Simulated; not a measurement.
# FeO3Ba, PBE: a self-consistent calculation at fixed positions

Program: an electronic-structure code (development build), plane waves with its own PAW datasets. The cell is strained, with displaced atoms. It was generated, and needn't be a real material.

## Input

Lengths are in Å, energies in eV and positions fractional. Keys for the starting density, mixing and convergence are left out.

```yaml
crystal:
  lattice:
    - [3.983336, 0.003428, 0.036636]
    - [0.003428, 3.905963, 0.043681]
    - [0.036636, 0.043681, 4.006989]
  atoms:
    - { symbol: Fe, position: [0.476826, 0.511804, 0.516847] }
    - { symbol: O, position: [0.500782, 0.494324, 0.993166] }
    - { symbol: O, position: [0.000762, 0.494458, 0.4998] }
    - { symbol: O, position: [0.508948, 0.993862, 0.506717] }
    - { symbol: Ba, position: [0.005774, 0.00331, 0.026343] }
kpoints:
  mp_grid: { grid: [5, 5, 5], shift: [0.5, 0.0, 0.0] }
magnetization:
  spin_polarized: false
scf:
  occupations: { method: fermi_dirac }
  lower_state_search: "off"
hamiltonian:
  pseudopotentials: { kind: paw }
  xc: pbe
basis:
  ecutwfc: 420
```

## Result

- Free energy: -12133.4956 eV per cell, -2426.6991 eV per atom (its zero depends on the PAW datasets)
- Energy extrapolated to zero smearing: -12133.3702 eV per cell
- Valence electrons: 44
- k-points at the start of the run: 63
- Spin: not polarised

Electrons near each atom are the smooth valence density's integral over a sphere (radii in Å: Fe 1.40, O 0.95, Ba 1.40). The spheres may overlap, only waves up to 11 Å⁻¹ are summed, and the values aren't ionic charges.

| Atom | Electrons |
|---|---|
| Fe 1 | 16.32 |
| O 2 | 5.61 |
| O 3 | 5.61 |
| O 4 | 5.62 |
| Ba 5 | 7.44 |

Long-wave Fourier components of the smooth valence density, as the integral over the cell of the density times exp(-iG·r), in electrons:

| h k l | d, Å | Re | Im |
|---|---|---|---|
| 0 0 1 | 4.006 | -12.6 | 0.92 |
| 1 0 0 | 3.983 | -12.5 | -1.77 |
| 0 1 0 | 3.905 | -12.6 | 0.68 |
| 1 0 1 | 2.851 | 9.60 | -0.76 |
| 0 1 1 | 2.828 | 9.40 | -2.71 |
| 1 0 -1 | 2.799 | 9.14 | 3.28 |
| 1 1 0 | 2.791 | 9.47 | 0.69 |
| 1 -1 0 | 2.787 | 9.24 | 2.73 |
| 0 1 -1 | 2.766 | 9.38 | 0.59 |
| 1 1 1 | 2.321 | 3.06 | 0.11 |
| 1 -1 -1 | 2.291 | 3.44 | -3.45 |
| 1 -1 1 | 2.284 | 2.94 | -2.01 |
| 1 1 -1 | 2.260 | 2.97 | -1.35 |
| 0 0 2 | 2.003 | 18.0 | -2.03 |

This state isn't known to be the ground state. Spin polarisation was switched off, and a magnetic state may lie much lower.
